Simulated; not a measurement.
# OCF4, BLYP: a self-consistent calculation at fixed positions

Program: an electronic-structure code (development build), plane waves with its own PAW datasets. The system is an isolated atom, molecule or cluster in a periodic box.

## Input

Lengths are in Å, energies in eV and positions fractional. Keys for the starting density, mixing and convergence are left out.

```yaml
crystal:
  lattice:
    - [10.665592, 0.0, 0.0]
    - [0.0, 9.722686, 0.0]
    - [0.0, 0.0, 9.668867]
  atoms:
    - { symbol: O, position: [0.546344697, 0.393255156, 0.513994909] }
    - { symbol: C, position: [0.458334848, 0.503353181, 0.521099203] }
    - { symbol: F, position: [0.641511086, 0.451858257, 0.465367012] }
    - { symbol: F, position: [0.358488914, 0.466250238, 0.573852958] }
    - { symbol: F, position: [0.446544513, 0.55951647, 0.395444113] }
    - { symbol: F, position: [0.509211396, 0.606744844, 0.604555887] }
kpoints:
  mp_grid: { grid: [1, 1, 1], shift: [0.0, 0.0, 0.0] }
magnetization:
  spin_polarized: false
scf:
  occupations: { method: fixed }
  lower_state_search: "off"
hamiltonian:
  pseudopotentials: { kind: paw }
  xc: blyp
basis:
  ecutwfc: 420
```

## Result

- Free energy: -4056.7833 eV per cell, -676.1306 eV per atom (its zero depends on the PAW datasets)
- Valence electrons: 38
- k-points at the start of the run: 1
- Spin: not polarised

Electrons near each atom are the smooth valence density's integral over a sphere (radii in Å: O 0.95, C 1.06, F 0.96). The spheres may overlap, only waves up to 11 Å⁻¹ are summed, and the values aren't ionic charges.

| Atom | Electrons |
|---|---|
| O 1 | 6.16 |
| C 2 | 6.20 |
| F 3 | 7.01 |
| F 4 | 6.97 |
| F 5 | 6.86 |
| F 6 | 6.81 |

Long-wave Fourier components of the smooth valence density, as its integral over the cell times exp(-iG·r), in electrons:

| h k l | d, Å | Re | Im |
|---|---|---|---|
| 1 0 0 | 10.666 | -31.1 | -1.09 |
| 0 1 0 | 9.723 | -33.0 | -0.20 |
| 0 0 1 | 9.669 | -32.9 | 2.58 |
| 1 1 0 | 7.185 | 28.7 | 0.37 |
| 1 -1 0 | 7.185 | 24.7 | 2.53 |
| 1 0 1 | 7.163 | 28.6 | -1.88 |
| 1 0 -1 | 7.163 | 24.9 | 2.36 |
| 0 1 1 | 6.856 | 28.1 | -0.42 |
| 0 1 -1 | 6.856 | 29.2 | 3.11 |
| 1 1 1 | 5.767 | -26.0 | -0.76 |
| 1 1 -1 | 5.767 | -23.8 | -0.74 |
| 1 -1 1 | 5.767 | -23.6 | 2.16 |
| 1 -1 -1 | 5.767 | -18.5 | -3.17 |
| 2 0 0 | 5.333 | 15.9 | 1.80 |

This state isn't known to be the ground state.
